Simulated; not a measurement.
# F6Cs2MnK, PBE: a self-consistent calculation at fixed positions

Program: an electronic-structure code (development build), plane waves with its own PAW datasets. The cell is strained, with displaced atoms. It was generated, and needn't be a real material.

## Input

Lengths are in Å, energies in eV and positions fractional. Keys for the starting density, mixing and convergence are left out.

```yaml
crystal:
  lattice:
    - [0.031196, 6.072929, -0.007408]
    - [6.108672, 0.031196, 0.007087]
    - [3.064739, 3.057493, -4.443839]
  atoms:
    - { symbol: F, position: [0.214306, 0.213035, 0.562113] }
    - { symbol: F, position: [0.78696, 0.789439, 0.425736] }
    - { symbol: F, position: [0.211449, 0.210923, 0.004275] }
    - { symbol: F, position: [0.205795, 0.782297, 0.012238] }
    - { symbol: F, position: [0.78758, 0.800455, 0.999051] }
    - { symbol: F, position: [0.795135, 0.211929, 0.986623] }
    - { symbol: Cs, position: [0.247784, 0.744996, 0.503867] }
    - { symbol: Cs, position: [0.760986, 0.254099, 0.492238] }
    - { symbol: Mn, position: [0.995926, 0.004298, 0.996008] }
    - { symbol: K, position: [0.495663, 0.495209, 0.006634] }
kpoints:
  mp_grid: { grid: [4, 4, 4], shift: [0.0, 0.0, 0.5] }
magnetization:
  spin_polarized: true
scf:
  occupations: { method: gaussian, width: 0.0426 }
hamiltonian:
  pseudopotentials: { kind: paw }
  xc: pbe
basis:
  ecutwfc: 420
```

## Result

- Free energy: -21637.6787 eV per cell, -2163.7679 eV per atom (its zero depends on the PAW datasets)
- Energy extrapolated to zero smearing: -21637.6787 eV per cell
- Valence electrons: 84
- k-points at the start of the run: 32
- Spin: collinear
- Total spin moment of the cell: about 4.0 μB

Electrons near each atom are the smooth valence density's integral over a sphere (radii in Å: F 0.96, Cs 1.40, Mn 1.40, K 1.40). The spheres may overlap, only waves up to 11 Å⁻¹ are summed, and the values aren't ionic charges. The spin moments are the program's own, from other spheres that don't overlap.

| Atom | Electrons | Spin moment, μB |
|---|---|---|
| F 1 | 6.75 | 0.08 |
| F 2 | 6.75 | 0.09 |
| F 3 | 6.75 | 0.03 |
| F 4 | 6.75 | 0.02 |
| F 5 | 6.78 | 0.04 |
| F 6 | 6.79 | 0.04 |
| Cs 7 | 6.72 | 0.00 |
| Cs 8 | 6.72 | 0.00 |
| Mn 9 | 16.31 | 3.00 |
| K 10 | 7.94 | 0.00 |

Long-wave Fourier components of the smooth valence density, as its integral over the cell times exp(-iG·r), in electrons:

| h k l | d, Å | Re | Im |
|---|---|---|---|
| 0 1 0 | 5.040 | 14.9 | -0.65 |
| 0 1 1 | 5.029 | 15.3 | 0.06 |
| 1 0 1 | 5.020 | 13.6 | 0.76 |
| 1 0 0 | 5.008 | 15.8 | 0.07 |
| 0 0 1 | 4.444 | 22.0 | -0.63 |
| 1 1 1 | 4.329 | 22.6 | 1.56 |
| 1 -1 0 | 4.285 | 22.6 | 1.68 |
| 1 1 2 | 3.101 | 12.8 | 0.47 |
| 1 1 0 | 3.101 | 13.4 | 0.73 |
| 1 -1 1 | 3.090 | 12.7 | 0.53 |
| 1 -1 -1 | 3.079 | 13.4 | 1.35 |
| 0 2 1 | 3.054 | 13.7 | 0.56 |
| 2 0 1 | 3.036 | 12.9 | 0.99 |
| 0 1 -1 | 2.668 | 3.31 | -0.58 |

This state isn't known to be the ground state.
